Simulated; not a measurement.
# YCl6SrCs2, r2SCAN with spin-orbit coupling: a self-consistent calculation at fixed positions

Program: an electronic-structure code (development build), plane waves with its own PAW datasets. The cell is a known structure type with other elements put in, at an estimated volume. It was generated, and needn't be a real material.

## Input

Lengths are in Å, energies in eV and positions fractional. Keys for the starting density, mixing and convergence are left out.

```yaml
crystal:
  lattice:
    - [0.0, 5.439448, 5.439448]
    - [5.439448, 0.0, 5.439448]
    - [5.439448, 5.439448, 0.0]
  atoms:
    - { symbol: "Y", position: [0.0, 0.0, 0.0] }
    - { symbol: Cl, position: [0.74954, 0.25046, 0.25046] }
    - { symbol: Cl, position: [0.25046, 0.74954, 0.25046] }
    - { symbol: Cl, position: [0.25046, 0.74954, 0.74954] }
    - { symbol: Cl, position: [0.74954, 0.25046, 0.74954] }
    - { symbol: Cl, position: [0.25046, 0.25046, 0.74954] }
    - { symbol: Cl, position: [0.74954, 0.74954, 0.25046] }
    - { symbol: Sr, position: [0.5, 0.5, 0.5] }
    - { symbol: Cs, position: [0.25, 0.25, 0.25] }
    - { symbol: Cs, position: [0.75, 0.75, 0.75] }
kpoints:
  mp_grid: { grid: [3, 3, 3], shift: [0.0, 0.0, 0.0] }
magnetization:
  noncollinear: true
  spin_orbit: true
scf:
  occupations: { method: cold, width: 0.0413 }
hamiltonian:
  pseudopotentials: { kind: paw_fr }
  xc: r2scan
basis:
  ecutwfc: 500
```

## Result

- Free energy: -25274.7978 eV per cell, -2527.4798 eV per atom (its zero depends on the PAW datasets)
- Energy extrapolated to zero smearing: -25274.7951 eV per cell
- Valence electrons: 81
- k-points at the start of the run: 4
- Spin: spinor wavefunctions, with every site's spin moment under 0.01 μB

Electrons near each atom are the smooth valence density's integral over a sphere (radii in Å: Y 1.40, Cl 1.28, Sr 1.40, Cs 1.40). The spheres may overlap, only waves up to 11 Å⁻¹ are summed, and the values aren't ionic charges.

| Atom | Electrons |
|---|---|
| Y 1 | 8.85 |
| Cl 2 | 6.28 |
| Cl 3 | 6.28 |
| Cl 4 | 6.28 |
| Cl 5 | 6.28 |
| Cl 6 | 6.28 |
| Cl 7 | 6.28 |
| Sr 8 | 8.18 |
| Cs 9 | 6.67 |
| Cs 10 | 6.67 |

Long-wave Fourier components of the smooth valence density, as its integral over the cell times exp(-iG·r), in electrons:

| h k l | d, Å | Re | Im |
|---|---|---|---|
| 0 0 1 | 6.281 | 0.75 | 0.00 |
| 0 1 0 | 6.281 | 0.75 | 0.00 |
| 1 0 0 | 6.281 | 0.75 | 0.00 |
| 1 1 1 | 6.281 | 0.75 | 0.00 |
| 0 1 1 | 5.439 | 15.0 | 0.00 |
| 1 0 1 | 5.439 | 15.0 | 0.00 |
| 1 1 0 | 5.439 | 15.0 | 0.00 |
| 0 1 -1 | 3.846 | 12.0 | 0.00 |
| 1 0 -1 | 3.846 | 12.0 | 0.00 |
| 1 1 2 | 3.846 | 12.0 | 0.00 |
| 1 2 1 | 3.846 | 12.0 | 0.00 |
| 1 -1 0 | 3.846 | 12.0 | 0.00 |
| 2 1 1 | 3.846 | 12.0 | 0.00 |
| 0 1 2 | 3.280 | 0.65 | 0.00 |

A later search on this cell and these settings reached a state 7.9 meV per atom lower, so the state above isn't the ground state.
